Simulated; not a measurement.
# V2O8Cl2Co2, r2SCAN: a self-consistent calculation at fixed positions

Program: an electronic-structure code (development build), plane waves with its own PAW datasets. The cell is a known structure type with other elements put in, at an estimated volume. It was generated, and needn't be a real material.

## Input

Lengths are in Å, energies in eV and positions fractional. Keys for the starting density, mixing and convergence are left out.

```yaml
crystal:
  lattice:
    - [6.58408203, 0.0, 0.0]
    - [0.0, 6.58408203, 0.0]
    - [0.0, 0.0, 5.01195519]
  atoms:
    - { symbol: V, position: [0.75, 0.25, 0.0] }
    - { symbol: V, position: [0.25, 0.75, 0.0] }
    - { symbol: O, position: [0.25, 0.9608, 0.2067] }
    - { symbol: O, position: [0.5392, 0.25, 0.2067] }
    - { symbol: O, position: [0.25, 0.5392, 0.2067] }
    - { symbol: O, position: [0.9608, 0.25, 0.2067] }
    - { symbol: O, position: [0.75, 0.0392, 0.7933] }
    - { symbol: O, position: [0.0392, 0.75, 0.7933] }
    - { symbol: O, position: [0.75, 0.4608, 0.7933] }
    - { symbol: O, position: [0.4608, 0.75, 0.7933] }
    - { symbol: Cl, position: [0.25, 0.25, 0.7091] }
    - { symbol: Cl, position: [0.75, 0.75, 0.2909] }
    - { symbol: Co, position: [0.25, 0.25, 0.2704] }
    - { symbol: Co, position: [0.75, 0.75, 0.7296] }
kpoints:
  mp_grid: { grid: [3, 3, 4], shift: [0.0, 0.0, 0.0] }
magnetization:
  spin_polarized: false
scf:
  occupations: { method: gaussian, width: 0.0115 }
  lower_state_search: "off"
hamiltonian:
  pseudopotentials: { kind: paw }
  xc: r2scan
basis:
  ecutwfc: 500
```

## Result

- Free energy: -22811.4141 eV per cell, -1629.3867 eV per atom (its zero depends on the PAW datasets)
- Energy extrapolated to zero smearing: -22811.4134 eV per cell
- Valence electrons: 122
- k-points at the start of the run: 9
- Spin: not polarised

Electrons near each atom are the smooth valence density's integral over a sphere (radii in Å: V 1.40, O 0.95, Cl 1.28, Co 1.39). The spheres may overlap, only waves up to 11 Å⁻¹ are summed, and the values aren't ionic charges.

| Atom | Electrons |
|---|---|
| V 1 | 14.37 |
| V 2 | 14.37 |
| O 3 | 5.65 |
| O 4 | 5.65 |
| O 5 | 5.65 |
| O 6 | 5.65 |
| O 7 | 5.65 |
| O 8 | 5.65 |
| O 9 | 5.65 |
| O 10 | 5.65 |
| Cl 11 | 6.13 |
| Cl 12 | 6.13 |
| Co 13 | 17.00 |
| Co 14 | 17.00 |

Long-wave Fourier components of the smooth valence density, as its integral over the cell times exp(-iG·r), in electrons:

| h k l | d, Å | Re | Im |
|---|---|---|---|
| 0 0 1 | 5.012 | 26.0 | 0.00 |
| 1 1 0 | 4.656 | -8.38 | 0.00 |
| 1 -1 0 | 4.656 | 8.38 | 0.00 |
| 0 1 1 | 3.988 | -33.1 | 0.00 |
| 0 1 -1 | 3.988 | 33.1 | 0.00 |
| 1 0 1 | 3.988 | -33.1 | 0.00 |
| 1 0 -1 | 3.988 | 33.1 | 0.00 |
| 1 1 1 | 3.411 | 25.6 | 0.00 |
| 1 1 -1 | 3.411 | 25.6 | 0.00 |
| 1 -1 1 | 3.411 | -25.6 | 0.00 |
| 1 -1 -1 | 3.411 | -25.6 | 0.00 |
| 0 2 0 | 3.292 | -52.6 | 0.00 |
| 2 0 0 | 3.292 | -52.6 | 0.00 |
| 0 2 1 | 2.752 | -11.0 | 0.00 |

This state isn't known to be the ground state.
